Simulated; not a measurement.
# C2Bi2Sm2, PBE: a self-consistent calculation at fixed positions

Program: an electronic-structure code (development build), plane waves with its own PAW datasets. The cell is a known structure type with other elements put in, at an estimated volume. It was generated, and needn't be a real material.

## Input

Lengths are in Å, energies in eV and positions fractional. Keys for the starting density, mixing and convergence are left out.

```yaml
crystal:
  lattice:
    - [4.40046274, 0.0, 0.0]
    - [0.0, 4.40046274, 0.0]
    - [0.0, 0.0, 7.03358725]
  atoms:
    - { symbol: C, position: [0.25, 0.25, 0.175] }
    - { symbol: C, position: [0.75, 0.75, 0.825] }
    - { symbol: Bi, position: [0.75, 0.25, 0.0] }
    - { symbol: Bi, position: [0.25, 0.75, 0.0] }
    - { symbol: Sm, position: [0.25, 0.25, 0.679] }
    - { symbol: Sm, position: [0.75, 0.75, 0.321] }
kpoints:
  mp_grid: { grid: [4, 4, 3], shift: [0.0, 0.0, 0.5] }
magnetization:
  spin_polarized: true
scf:
  occupations: { method: fermi_dirac }
hamiltonian:
  pseudopotentials: { kind: paw }
  xc: pbe
basis:
  ecutwfc: 420
```

## Result

- Free energy: -41776.5234 eV per cell, -6962.7539 eV per atom (its zero depends on the PAW datasets)
- Energy extrapolated to zero smearing: -41776.2538 eV per cell
- Valence electrons: 70
- k-points at the start of the run: 12
- Spin: collinear
- Total spin moment of the cell: about 13.0 μB

Electrons near each atom are the smooth valence density's integral over a sphere (radii in Å: C 1.06, Bi 1.40, Sm 1.40). The spheres may overlap, only waves up to 11 Å⁻¹ are summed, and the values aren't ionic charges. The spin moments are the program's own, from other spheres that don't overlap.

| Atom | Electrons | Spin moment, μB |
|---|---|---|
| C 1 | 3.39 | -0.01 |
| C 2 | 3.39 | -0.01 |
| Bi 3 | 13.08 | 0.01 |
| Bi 4 | 13.08 | 0.01 |
| Sm 5 | 13.80 | 5.87 |
| Sm 6 | 13.80 | 5.87 |

Long-wave Fourier components of the smooth valence density, as its integral over the cell times exp(-iG·r), in electrons:

| h k l | d, Å | Re | Im |
|---|---|---|---|
| 0 0 1 | 7.034 | 17.5 | 0.00 |
| 0 1 1 | 3.731 | 13.8 | 0.00 |
| 0 1 -1 | 3.731 | -13.8 | 0.00 |
| 1 0 1 | 3.731 | 13.8 | 0.00 |
| 1 0 -1 | 3.731 | -13.8 | 0.00 |
| 0 0 2 | 3.517 | 2.39 | 0.00 |
| 1 1 0 | 3.112 | -6.60 | 0.00 |
| 1 -1 0 | 3.112 | 6.60 | 0.00 |
| 1 1 1 | 2.846 | 20.1 | 0.00 |
| 1 1 -1 | 2.846 | 20.1 | 0.00 |
| 1 -1 1 | 2.846 | -20.1 | 0.00 |
| 1 -1 -1 | 2.846 | -20.1 | 0.00 |
| 0 1 2 | 2.747 | -15.7 | 0.00 |
| 0 1 -2 | 2.747 | 15.7 | 0.00 |

This state isn't known to be the ground state. An open f shell has many self-consistent states, and a run often ends in a higher one.
